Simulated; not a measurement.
# SnOYb3, r2SCAN: a self-consistent calculation at fixed positions

Program: an electronic-structure code (development build), plane waves with its own PAW datasets. The cell is strained, with displaced atoms. It was generated, and needn't be a real material.

## Input

Lengths are in Å, energies in eV and positions fractional. Keys for the starting density, mixing and convergence are left out.

```yaml
crystal:
  lattice:
    - [4.852789, -0.071918, -0.025185]
    - [-0.071918, 4.857932, -0.078086]
    - [-0.025185, -0.078086, 4.876555]
  atoms:
    - { symbol: Sn, position: [0.983795, 0.990265, 0.989263] }
    - { symbol: O, position: [0.561803, 0.531699, 0.534828] }
    - { symbol: Yb, position: [0.005591, 0.524039, 0.449414] }
    - { symbol: Yb, position: [0.560578, 0.968778, 0.486886] }
    - { symbol: Yb, position: [0.52107, 0.583338, 0.987113] }
kpoints:
  mp_grid: { grid: [4, 4, 4], shift: [0.5, 0.0, 0.0] }
magnetization:
  spin_polarized: false
scf:
  occupations: { method: fermi_dirac }
  lower_state_search: standard
hamiltonian:
  pseudopotentials: { kind: paw }
  xc: r2scan
basis:
  ecutwfc: 500
```

## Result

- Free energy: -48029.7794 eV per cell, -9605.9559 eV per atom (its zero depends on the PAW datasets)
- Energy extrapolated to zero smearing: -48029.7256 eV per cell
- Valence electrons: 92
- k-points at the start of the run: 32
- Spin: not polarised

Electrons near each atom are the smooth valence density's integral over a sphere (radii in Å: Sn 1.40, O 0.95, Yb 1.40). The spheres may overlap, only waves up to 11 Å⁻¹ are summed, and the values aren't ionic charges.

| Atom | Electrons |
|---|---|
| Sn 1 | 12.38 |
| O 2 | 5.75 |
| Yb 3 | 22.17 |
| Yb 4 | 22.24 |
| Yb 5 | 22.20 |

Long-wave Fourier components of the smooth valence density, as its integral over the cell times exp(-iG·r), in electrons:

| h k l | d, Å | Re | Im |
|---|---|---|---|
| 0 0 1 | 4.874 | -13.3 | -4.45 |
| 0 1 0 | 4.854 | -11.7 | 19.0 |
| 1 0 0 | 4.851 | -12.4 | 12.7 |
| 0 1 -1 | 3.497 | -2.36 | 0.09 |
| 1 -1 0 | 3.484 | -2.09 | 13.9 |
| 1 0 -1 | 3.458 | -4.15 | 1.46 |
| 1 0 1 | 3.420 | -4.75 | -10.5 |
| 0 1 1 | 3.385 | -2.06 | 4.78 |
| 1 1 0 | 3.381 | -7.76 | -5.48 |
| 1 -1 1 | 2.855 | 46.5 | 9.02 |
| 1 1 -1 | 2.818 | 44.5 | -20.2 |
| 1 -1 -1 | 2.814 | 46.5 | -8.38 |
| 1 1 1 | 2.740 | 48.3 | -3.18 |
| 0 0 2 | 2.437 | 49.9 | 12.4 |

This state isn't known to be the ground state.
